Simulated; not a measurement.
# Ni4H4GaSn3Ce4, a composed functional +U: a self-consistent calculation at fixed positions

Program: an electronic-structure code (development build), plane waves with its own PAW datasets. The cell is a crystal's, with a point defect. It was generated, and needn't be a real material.

## Input

Lengths are in Å, energies in eV and positions fractional. Keys for the starting density, mixing and convergence are left out.

```yaml
crystal:
  lattice:
    - [7.176521, -0.064328, -0.032345]
    - [-0.075065, 8.309258, 0.245951]
    - [-0.019653, 0.128071, 4.338637]
  atoms:
    - { symbol: Ni, position: [0.789538, 0.903093, 0.231721] }
    - { symbol: Ni, position: [0.213375, 0.104111, 0.722719] }
    - { symbol: Ni, position: [0.716609, 0.404978, 0.748568] }
    - { symbol: Ni, position: [0.2979, 0.599803, 0.230382] }
    - { symbol: H, position: [0.424667, 0.075552, 0.774892] }
    - { symbol: H, position: [0.573709, 0.927137, 0.269038] }
    - { symbol: H, position: [0.067485, 0.571703, 0.258058] }
    - { symbol: H, position: [0.928371, 0.421881, 0.760931] }
    - { symbol: Ga, position: [0.678846, 0.57203, 0.251456] }
    - { symbol: Sn, position: [0.330936, 0.428502, 0.760171] }
    - { symbol: Sn, position: [0.83464, 0.081324, 0.774604] }
    - { symbol: Sn, position: [0.170959, 0.918655, 0.25011] }
    - { symbol: Ce, position: [0.019379, 0.301326, 0.226814] }
    - { symbol: Ce, position: [0.001912, 0.688869, 0.711607] }
    - { symbol: Ce, position: [0.476577, 0.797236, 0.719614] }
    - { symbol: Ce, position: [0.520594, 0.201291, 0.212273] }
kpoints:
  mp_grid: { grid: [3, 2, 4], shift: [0.5, 0.0, 0.0] }
magnetization:
  spin_polarized: false
scf:
  occupations: { method: fermi_dirac }
hamiltonian:
  pseudopotentials: { kind: paw }
  xc: { exchange: b88, correlation: pbe }
  hubbard:
    projectors: all-electron-ortho-atomic
    sites:
      - { species: Ce, l: f, u_eff: 2.04 }
      - { species: Ni, l: d, u_eff: 1.19 }
total_charge: 1
basis:
  ecutwfc: 420
```

## Result

- Free energy: -71799.3316 eV per cell, -4487.4582 eV per atom (its zero depends on the PAW datasets)
- Energy extrapolated to zero smearing: -71798.9653 eV per cell
- Valence electrons: 178
- k-points at the start of the run: 14
- Spin: not polarised

Electrons near each atom are the smooth valence density's integral over a sphere (radii in Å: Ni 1.38, H 0.66, Ga 1.40, Sn 1.40, Ce 1.40). The spheres may overlap, only waves up to 11 Å⁻¹ are summed, and the values aren't ionic charges.

| Atom | Electrons |
|---|---|
| Ni 1 | 17.75 |
| Ni 2 | 17.79 |
| Ni 3 | 17.78 |
| Ni 4 | 17.75 |
| H 5 | 0.70 |
| H 6 | 0.70 |
| H 7 | 0.69 |
| H 8 | 0.73 |
| Ga 9 | 11.94 |
| Sn 10 | 12.44 |
| Sn 11 | 12.40 |
| Sn 12 | 12.41 |
| Ce 13 | 9.31 |
| Ce 14 | 9.31 |
| Ce 15 | 9.28 |
| Ce 16 | 9.30 |

Eigenvalues of the Hubbard occupation matrices (for one spin):

- Ni 1 3d: 0.79 0.90 0.90 0.92 0.93
- Ni 2 3d: 0.79 0.89 0.90 0.92 0.93
- Ni 3 3d: 0.79 0.89 0.90 0.92 0.92
- Ni 4 3d: 0.81 0.89 0.89 0.92 0.92
- Ce 13 4f: 0.03 0.04 0.04 0.06 0.07 0.11 0.12
- Ce 14 4f: 0.03 0.04 0.04 0.07 0.07 0.10 0.14
- Ce 15 4f: 0.03 0.04 0.06 0.07 0.08 0.09 0.12
- Ce 16 4f: 0.03 0.04 0.05 0.06 0.07 0.09 0.14

Long-wave Fourier components of the smooth valence density, as its integral over the cell times exp(-iG·r), in electrons:

| h k l | d, Å | Re | Im |
|---|---|---|---|
| 0 1 0 | 8.297 | -1.59 | -0.67 |
| 1 0 0 | 7.176 | 0.64 | -1.46 |
| 1 -1 0 | 5.475 | 16.9 | 0.73 |
| 1 1 0 | 5.381 | 20.3 | -1.15 |
| 0 0 1 | 4.333 | 2.79 | -0.44 |
| 0 2 0 | 4.149 | 23.4 | -1.74 |
| 0 1 1 | 3.937 | 30.0 | -3.60 |
| 0 1 -1 | 3.751 | -31.9 | -1.47 |
| 1 0 -1 | 3.723 | -2.97 | 2.35 |
| 1 0 1 | 3.696 | 0.77 | 3.95 |
| 1 -2 0 | 3.619 | 26.1 | 2.67 |
| 2 0 0 | 3.588 | -47.8 | 2.10 |
| 1 2 0 | 3.564 | -26.8 | 3.77 |
| 1 -1 -1 | 3.475 | -18.3 | 7.64 |

This state isn't known to be the ground state.
